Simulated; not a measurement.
# Al3Ho3Ge2Ni, r2SCAN +U: a self-consistent calculation at fixed positions

Program: an electronic-structure code (development build), plane waves with its own PAW datasets. The cell is a known structure type with other elements put in, then strained and with its atoms displaced. It was generated, and needn't be a real material.

## Input

Lengths are in Å, energies in eV and positions fractional. Keys for the starting density, mixing and convergence are left out.

```yaml
crystal:
  lattice:
    - [6.619247, -0.171971, -0.280962]
    - [-0.171971, 6.996588, 0.080194]
    - [-0.168078, 0.047974, 4.091652]
  atoms:
    - { symbol: Al, position: [0.206856, 0.991368, 0.493554] }
    - { symbol: Al, position: [0.771909, 0.753195, 0.504786] }
    - { symbol: Al, position: [0.972238, 0.237472, 0.496401] }
    - { symbol: Ho, position: [0.613898, 0.008274, 0.009592] }
    - { symbol: Ho, position: [0.397185, 0.400266, 0.986543] }
    - { symbol: Ho, position: [0.996206, 0.574533, 0.993171] }
    - { symbol: Ge, position: [0.329443, 0.686901, 0.494967] }
    - { symbol: Ge, position: [0.693021, 0.325598, 0.515331] }
    - { symbol: Ni, position: [0.981762, 0.002942, 0.99389] }
kpoints:
  mp_grid: { grid: [3, 3, 5], shift: [0.0, 0.5, 0.5] }
magnetization:
  spin_polarized: false
scf:
  occupations: { method: fermi_dirac }
hamiltonian:
  pseudopotentials: { kind: paw }
  xc: r2scan
  hubbard:
    projectors: all-electron-ortho-atomic
    sites:
      - { species: Ho, l: f, u_eff: 7.06 }
      - { species: Ni, l: d, u_eff: 1.36 }
basis:
  ecutwfc: 500
```

## Result

- Free energy: -50050.0817 eV per cell, -5561.1202 eV per atom (its zero depends on the PAW datasets)
- Energy extrapolated to zero smearing: -50049.9308 eV per cell
- Valence electrons: 118
- k-points at the start of the run: 23
- Spin: not polarised

Electrons near each atom are the smooth valence density's integral over a sphere (radii in Å: Al 1.40, Ho 1.40, Ge 1.40, Ni 1.38). The spheres may overlap, only waves up to 11 Å⁻¹ are summed, and the values aren't ionic charges.

| Atom | Electrons |
|---|---|
| Al 1 | 2.25 |
| Al 2 | 2.02 |
| Al 3 | 2.71 |
| Ho 4 | 18.93 |
| Ho 5 | 18.86 |
| Ho 6 | 18.90 |
| Ge 7 | 13.10 |
| Ge 8 | 13.38 |
| Ni 9 | 17.73 |

Eigenvalues of the Hubbard occupation matrices (for one spin):

- Ho 4 4f: 0.01 0.10 1.00 1.00 1.00 1.00 1.00
- Ho 5 4f: 0.01 0.12 1.00 1.00 1.00 1.00 1.00
- Ho 6 4f: 0.01 0.11 1.00 1.00 1.00 1.00 1.00
- Ni 9 3d: 0.85 0.89 0.90 0.91 0.92

Long-wave Fourier components of the smooth valence density, as its integral over the cell times exp(-iG·r), in electrons:

| h k l | d, Å | Re | Im |
|---|---|---|---|
| 0 1 0 | 6.989 | -4.73 | -3.27 |
| 1 0 0 | 6.596 | -1.10 | 4.63 |
| 1 -1 0 | 4.919 | -9.26 | 5.31 |
| 1 1 0 | 4.684 | 16.4 | 31.5 |
| 0 0 1 | 4.080 | 37.0 | 2.37 |
| 1 0 -1 | 3.606 | 14.0 | 1.49 |
| 0 1 1 | 3.555 | 13.9 | -5.67 |
| 0 2 0 | 3.494 | 28.1 | 1.10 |
| 0 1 -1 | 3.493 | 10.6 | -0.98 |
| 1 0 1 | 3.349 | 13.8 | 2.72 |
| 2 0 0 | 3.298 | 20.1 | 5.56 |
| 1 -1 -1 | 3.264 | 15.4 | 2.42 |
| 1 -2 0 | 3.153 | 17.9 | 28.3 |
| 1 1 -1 | 3.148 | -23.2 | 31.9 |

This state isn't known to be the ground state.
